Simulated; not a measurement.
# RbCuF3, a composed functional: a self-consistent calculation at fixed positions

Program: an electronic-structure code (development build), plane waves with its own PAW datasets. The cell is a known structure type with other elements put in, at an estimated volume. It was generated, and needn't be a real material.

## Input

Lengths are in Å, energies in eV and positions fractional. Keys for the starting density, mixing and convergence are left out.

```yaml
crystal:
  lattice:
    - [4.21133376, 0.0, 0.0]
    - [0.0, 4.21133376, 0.0]
    - [0.0, 0.0, 4.21133376]
  atoms:
    - { symbol: Rb, position: [0.0, 0.0, 0.0] }
    - { symbol: Cu, position: [0.5, 0.5, 0.5] }
    - { symbol: F, position: [0.0, 0.5, 0.5] }
    - { symbol: F, position: [0.5, 0.0, 0.5] }
    - { symbol: F, position: [0.5, 0.5, 0.0] }
kpoints:
  mp_grid: { grid: [4, 4, 4], shift: [0.5, 0.5, 0.5] }
magnetization:
  spin_polarized: false
scf:
  occupations: { method: gaussian, width: 0.1292 }
  lower_state_search: "off"
hamiltonian:
  pseudopotentials: { kind: paw }
  xc: { exchange: { rpbe: 0.16, slater: 0.84 }, correlation: pbesol }
basis:
  ecutwfc: 420
```

## Result

- Free energy: -12076.9840 eV per cell, -2415.3968 eV per atom (its zero depends on the PAW datasets)
- Energy extrapolated to zero smearing: -12076.9680 eV per cell
- Valence electrons: 49
- k-points at the start of the run: 4
- Spin: not polarised

Electrons near each atom are the smooth valence density's integral over a sphere (radii in Å: Rb 1.40, Cu 1.40, F 0.96). The spheres may overlap, only waves up to 11 Å⁻¹ are summed, and the values aren't ionic charges.

| Atom | Electrons |
|---|---|
| Rb 1 | 7.47 |
| Cu 2 | 18.40 |
| F 3 | 6.61 |
| F 4 | 6.61 |
| F 5 | 6.61 |

Long-wave Fourier components of the smooth valence density, as its integral over the cell times exp(-iG·r), in electrons:

| h k l | d, Å | Re | Im |
|---|---|---|---|
| 0 0 1 | 4.211 | -16.5 | 0.00 |
| 0 1 0 | 4.211 | -16.5 | 0.00 |
| 1 0 0 | 4.211 | -16.5 | 0.00 |
| 0 1 1 | 2.978 | 13.0 | 0.00 |
| 0 1 -1 | 2.978 | 13.0 | 0.00 |
| 1 0 1 | 2.978 | 13.0 | 0.00 |
| 1 0 -1 | 2.978 | 13.0 | 0.00 |
| 1 1 0 | 2.978 | 13.0 | 0.00 |
| 1 -1 0 | 2.978 | 13.0 | 0.00 |
| 1 1 1 | 2.431 | 4.21 | 0.00 |
| 1 1 -1 | 2.431 | 4.21 | 0.00 |
| 1 -1 1 | 2.431 | 4.21 | 0.00 |
| 1 -1 -1 | 2.431 | 4.21 | 0.00 |
| 0 0 2 | 2.106 | 26.4 | 0.00 |

This state isn't known to be the ground state.
